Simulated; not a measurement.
# La3Sn7Au2, PBE: a self-consistent calculation at fixed positions

Program: an electronic-structure code (development build), plane waves with its own PAW datasets. The cell is a known structure type with other elements put in, then strained and with its atoms displaced. It was generated, and needn't be a real material.

## Input

Lengths are in Å, energies in eV and positions fractional. Keys for the starting density, mixing and convergence are left out.

```yaml
crystal:
  lattice:
    - [4.779818, -0.103495, -0.042903]
    - [2.701072, -13.670105, -0.131357]
    - [0.042996, -0.036635, -4.652808]
  atoms:
    - { symbol: La, position: [0.173907, 0.643881, 0.986344] }
    - { symbol: La, position: [0.852379, 0.369831, 0.952397] }
    - { symbol: Sn, position: [0.076428, 0.81919, 0.49754] }
    - { symbol: Sn, position: [0.890178, 0.187982, 0.559843] }
    - { symbol: La, position: [0.488235, 0.996217, 0.50441] }
    - { symbol: Sn, position: [0.989341, 0.985797, 0.020496] }
    - { symbol: Sn, position: [0.279531, 0.44371, 0.508041] }
    - { symbol: Sn, position: [0.735651, 0.556995, 0.523278] }
    - { symbol: Sn, position: [0.439219, 0.171702, 0.972929] }
    - { symbol: Sn, position: [0.575783, 0.844906, 0.970828] }
    - { symbol: Au, position: [0.338915, 0.252508, 0.497328] }
    - { symbol: Au, position: [0.614961, 0.742163, 0.503938] }
kpoints:
  mp_grid: { grid: [4, 2, 4], shift: [0.0, 0.0, 0.0] }
magnetization:
  spin_polarized: false
scf:
  occupations: { method: fermi_dirac }
  lower_state_search: "off"
hamiltonian:
  pseudopotentials: { kind: paw }
  xc: pbe
basis:
  ecutwfc: 420
```

## Result

- Free energy: -87222.7380 eV per cell, -7268.5615 eV per atom (its zero depends on the PAW datasets)
- Energy extrapolated to zero smearing: -87222.6524 eV per cell
- Valence electrons: 169
- k-points at the start of the run: 20
- Spin: not polarised

Electrons near each atom are the smooth valence density's integral over a sphere (radii in Å: La 1.40, Sn 1.40, Au 1.40). The spheres may overlap, only waves up to 11 Å⁻¹ are summed, and the values aren't ionic charges.

| Atom | Electrons |
|---|---|
| La 1 | 8.18 |
| La 2 | 8.23 |
| Sn 3 | 12.45 |
| Sn 4 | 12.47 |
| La 5 | 8.33 |
| Sn 6 | 12.26 |
| Sn 7 | 12.41 |
| Sn 8 | 12.46 |
| Sn 9 | 12.46 |
| Sn 10 | 12.44 |
| Au 11 | 18.26 |
| Au 12 | 18.17 |

Long-wave Fourier components of the smooth valence density, as its integral over the cell times exp(-iG·r), in electrons:

| h k l | d, Å | Re | Im |
|---|---|---|---|
| 0 1 0 | 13.607 | 8.62 | 1.09 |
| 0 2 0 | 6.804 | -25.3 | 3.54 |
| 1 1 0 | 4.740 | -19.1 | 0.31 |
| 1 0 0 | 4.669 | -13.1 | -0.26 |
| 0 0 1 | 4.652 | -34.5 | 11.4 |
| 0 3 0 | 4.536 | -20.4 | 6.73 |
| 0 1 1 | 4.423 | 22.7 | -1.25 |
| 0 1 -1 | 4.381 | 14.9 | 1.71 |
| 1 2 0 | 4.305 | 21.6 | 6.43 |
| 1 -1 0 | 4.151 | 18.4 | 2.01 |
| 0 2 1 | 3.868 | 21.3 | -1.86 |
| 0 2 -1 | 3.813 | 17.2 | 6.09 |
| 1 3 0 | 3.671 | 14.3 | 0.71 |
| 1 -2 0 | 3.514 | 10.2 | -0.62 |

This state isn't known to be the ground state.
